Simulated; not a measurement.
# F3Hg, r2SCAN: a self-consistent calculation at fixed positions

Program: an electronic-structure code (development build), plane waves with its own PAW datasets. The cell is a known structure type with other elements put in, at an estimated volume. It was generated, and needn't be a real material.

## Input

Lengths are in Å, energies in eV and positions fractional. Keys for the starting density, mixing and convergence are left out.

```yaml
crystal:
  lattice:
    - [0.0, 2.847178, 2.847178]
    - [2.847178, 0.0, 2.847178]
    - [2.847178, 2.847178, 0.0]
  atoms:
    - { symbol: F, position: [0.25, 0.25, 0.25] }
    - { symbol: F, position: [0.75, 0.75, 0.75] }
    - { symbol: Hg, position: [0.0, 0.0, 0.0] }
    - { symbol: F, position: [0.5, 0.5, 0.5] }
kpoints:
  mp_grid: { grid: [6, 6, 6], shift: [0.0, 0.0, 0.0] }
magnetization:
  spin_polarized: false
scf:
  occupations: { method: gaussian, width: 0.0165 }
  lower_state_search: "off"
hamiltonian:
  pseudopotentials: { kind: paw }
  xc: r2scan
basis:
  ecutwfc: 500
```

## Result

- Free energy: -16252.0733 eV per cell, -4063.0183 eV per atom (its zero depends on the PAW datasets)
- Energy extrapolated to zero smearing: -16252.0725 eV per cell
- Valence electrons: 41
- k-points at the start of the run: 16
- Spin: not polarised

Electrons near each atom are the smooth valence density's integral over a sphere (radii in Å: F 0.96, Hg 1.40). The spheres may overlap, only waves up to 11 Å⁻¹ are summed, and the values aren't ionic charges.

| Atom | Electrons |
|---|---|
| F 1 | 6.60 |
| F 2 | 6.60 |
| Hg 3 | 18.10 |
| F 4 | 6.53 |

Long-wave Fourier components of the smooth valence density, as its integral over the cell times exp(-iG·r), in electrons:

| h k l | d, Å | Re | Im |
|---|---|---|---|
| 0 1 0 | 3.288 | 7.60 | 0.00 |
| 1 0 0 | 3.288 | 7.60 | 0.00 |
| 0 0 1 | 3.288 | 7.60 | 0.00 |
| 1 1 1 | 3.288 | 7.60 | 0.00 |
| 0 1 1 | 2.847 | 6.63 | 0.00 |
| 1 0 1 | 2.847 | 6.63 | 0.00 |
| 1 1 0 | 2.847 | 6.63 | 0.00 |
| 1 -1 0 | 2.013 | 19.9 | 0.00 |
| 0 1 -1 | 2.013 | 19.9 | 0.00 |
| 1 0 -1 | 2.013 | 19.9 | 0.00 |
| 1 1 2 | 2.013 | 19.9 | 0.00 |
| 1 2 1 | 2.013 | 19.9 | 0.00 |
| 2 1 1 | 2.013 | 19.9 | 0.00 |
| 1 -1 1 | 1.717 | 2.78 | 0.00 |

This state isn't known to be the ground state.
